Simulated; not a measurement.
# Ti2Mn2V2O8, PBE +U: a self-consistent calculation at fixed positions

Program: an electronic-structure code (development build), plane waves with its own PAW datasets. The cell is a known structure type with other elements put in, at an estimated volume. It was generated, and needn't be a real material.

## Input

Lengths are in Å, energies in eV and positions fractional. Keys for the starting density, mixing and convergence are left out.

```yaml
crystal:
  lattice:
    - [2.96056244, 4.50555972, 0.0]
    - [2.96056244, -4.50555972, 0.0]
    - [0.0, 0.0, -6.55856446]
  atoms:
    - { symbol: Ti, position: [0.3223, 0.6777, 0.25], spin: 1.0 }
    - { symbol: Ti, position: [0.6777, 0.3223, 0.75], spin: 1.0 }
    - { symbol: Mn, position: [0.0, 0.0, 0.5], spin: 4.5 }
    - { symbol: Mn, position: [0.0, 0.0, 0.0], spin: 4.5 }
    - { symbol: V, position: [0.64184, 0.35816, 0.25], spin: 2.0 }
    - { symbol: V, position: [0.35816, 0.64184, 0.75], spin: 2.0 }
    - { symbol: O, position: [0.7221, 0.7725, 0.75] }
    - { symbol: O, position: [0.2779, 0.2275, 0.25] }
    - { symbol: O, position: [0.7725, 0.7221, 0.25] }
    - { symbol: O, position: [0.2275, 0.2779, 0.75] }
    - { symbol: O, position: [0.2438, 0.7562, 0.5375] }
    - { symbol: O, position: [0.7562, 0.2438, 0.0375] }
    - { symbol: O, position: [0.7562, 0.2438, 0.4625] }
    - { symbol: O, position: [0.2438, 0.7562, 0.9625] }
kpoints:
  mp_grid: { grid: [4, 4, 3], shift: [0.5, 0.5, 0.0] }
magnetization:
  spin_polarized: true
scf:
  occupations: { method: fermi_dirac }
  lower_state_search: full
hamiltonian:
  pseudopotentials: { kind: paw }
  xc: pbe
  hubbard:
    projectors: all-electron-ortho-atomic
    sites:
      - { species: Mn, l: d, u_eff: 4.1 }
      - { species: Ti, l: d, u_eff: 2.98 }
      - { species: V, l: d, u_eff: 2.35 }
basis:
  ecutwfc: 420
```

## Result

- Free energy: -23158.2975 eV per cell, -1654.1641 eV per atom (its zero depends on the PAW datasets)
- Energy extrapolated to zero smearing: -23158.2917 eV per cell
- Valence electrons: 128
- k-points at the start of the run: 24 (the crystal's symmetry wasn't imposed)
- Spin: collinear
- Total spin moment of the cell: about 0.0 μB

Electrons near each atom are the smooth valence density's integral over a sphere (radii in Å: Ti 1.40, Mn 1.40, V 1.40, O 0.95). The spheres may overlap, only waves up to 11 Å⁻¹ are summed, and the values aren't ionic charges. The spin moments are the program's own, from other spheres that don't overlap.

| Atom | Electrons | Spin moment, μB |
|---|---|---|
| Ti 1 | 10.95 | -1.22 |
| Ti 2 | 10.95 | 1.22 |
| Mn 3 | 13.97 | -4.27 |
| Mn 4 | 13.97 | 4.27 |
| V 5 | 14.26 | 0.76 |
| V 6 | 14.26 | -0.76 |
| O 7 | 5.73 | -0.01 |
| O 8 | 5.73 | 0.01 |
| O 9 | 5.73 | 0.01 |
| O 10 | 5.73 | -0.01 |
| O 11 | 5.79 | 0.04 |
| O 12 | 5.79 | -0.04 |
| O 13 | 5.79 | -0.05 |
| O 14 | 5.79 | 0.05 |

Long-wave Fourier components of the smooth valence density, as its integral over the cell times exp(-iG·r), in electrons:

| h k l | d, Å | Re | Im |
|---|---|---|---|
| 0 1 0 | 4.948 | 4.14 | 0.00 |
| 1 0 0 | 4.948 | 4.14 | 0.00 |
| 1 -1 0 | 4.506 | 7.90 | 0.00 |
| 0 1 1 | 3.950 | -4.34 | 0.00 |
| 0 1 -1 | 3.950 | 4.34 | 0.00 |
| 1 0 1 | 3.950 | 4.34 | 0.00 |
| 1 0 -1 | 3.950 | -4.34 | 0.00 |
| 1 -1 1 | 3.714 | -10.8 | 0.00 |
| 1 -1 -1 | 3.714 | 10.8 | 0.00 |
| 0 0 2 | 3.279 | -13.5 | 0.00 |
| 1 1 0 | 2.961 | 51.2 | 0.00 |
| 0 1 2 | 2.733 | 36.2 | 0.00 |
| 0 1 -2 | 2.733 | 36.2 | 0.00 |
| 1 0 2 | 2.733 | 36.2 | 0.00 |

This state isn't known to be the ground state.
